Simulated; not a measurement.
# Y2Ir4, r2SCAN: a self-consistent calculation at fixed positions

Program: an electronic-structure code (development build), plane waves with its own PAW datasets. The cell matches entry 1523499 of the Crystallography Open Database, at 1.005 times its volume per atom.

## Input

Lengths are in Å, energies in eV and positions fractional. Keys for the starting density, mixing and convergence are left out.

```yaml
crystal:
  lattice:
    - [0.0, 3.7688, 3.7688]
    - [3.7688, 0.0, 3.7688]
    - [3.7688, 3.7688, 0.0]
  atoms:
    - { symbol: "Y", position: [0.0, 0.0, 0.0] }
    - { symbol: "Y", position: [0.25, 0.25, 0.25] }
    - { symbol: Ir, position: [0.625, 0.625, 0.625] }
    - { symbol: Ir, position: [0.125, 0.625, 0.625] }
    - { symbol: Ir, position: [0.625, 0.625, 0.125] }
    - { symbol: Ir, position: [0.625, 0.125, 0.625] }
kpoints:
  mp_grid: { grid: [4, 4, 4], shift: [0.0, 0.0, 0.0] }
magnetization:
  spin_polarized: false
scf:
  occupations: { method: fermi_dirac }
  lower_state_search: "off"
hamiltonian:
  pseudopotentials: { kind: paw }
  xc: r2scan
basis:
  ecutwfc: 500
```

## Result

- Free energy: -55519.6600 eV per cell, -9253.2767 eV per atom (its zero depends on the PAW datasets)
- Energy extrapolated to zero smearing: -55519.5959 eV per cell
- Valence electrons: 90
- k-points at the start of the run: 8
- Spin: not polarised

Electrons near each atom are the smooth valence density's integral over a sphere (radii in Å: Y 1.40, Ir 1.40). The spheres may overlap, only waves up to 11 Å⁻¹ are summed, and the values aren't ionic charges.

| Atom | Electrons |
|---|---|
| Y 1 | 8.93 |
| Y 2 | 8.93 |
| Ir 3 | 16.18 |
| Ir 4 | 16.18 |
| Ir 5 | 16.18 |
| Ir 6 | 16.18 |

Long-wave Fourier components of the smooth valence density, as its integral over the cell times exp(-iG·r), in electrons:

| h k l | d, Å | Re | Im |
|---|---|---|---|
| 0 0 1 | 4.352 | -11.1 | 11.1 |
| 0 1 0 | 4.352 | -11.1 | 11.1 |
| 1 0 0 | 4.352 | -11.1 | 11.1 |
| 1 1 1 | 4.352 | -11.1 | -11.1 |
| 0 1 -1 | 2.665 | 8.83 | 0.00 |
| 1 0 -1 | 2.665 | 8.83 | 0.00 |
| 1 1 2 | 2.665 | 8.83 | 0.00 |
| 1 2 1 | 2.665 | 8.83 | 0.00 |
| 1 -1 0 | 2.665 | 8.83 | 0.00 |
| 2 1 1 | 2.665 | 8.83 | 0.00 |
| 0 1 2 | 2.273 | 13.6 | 13.6 |
| 0 2 1 | 2.273 | 13.6 | 13.6 |
| 1 0 2 | 2.273 | 13.6 | 13.6 |
| 1 1 -1 | 2.273 | 13.6 | -13.6 |

This state isn't known to be the ground state.
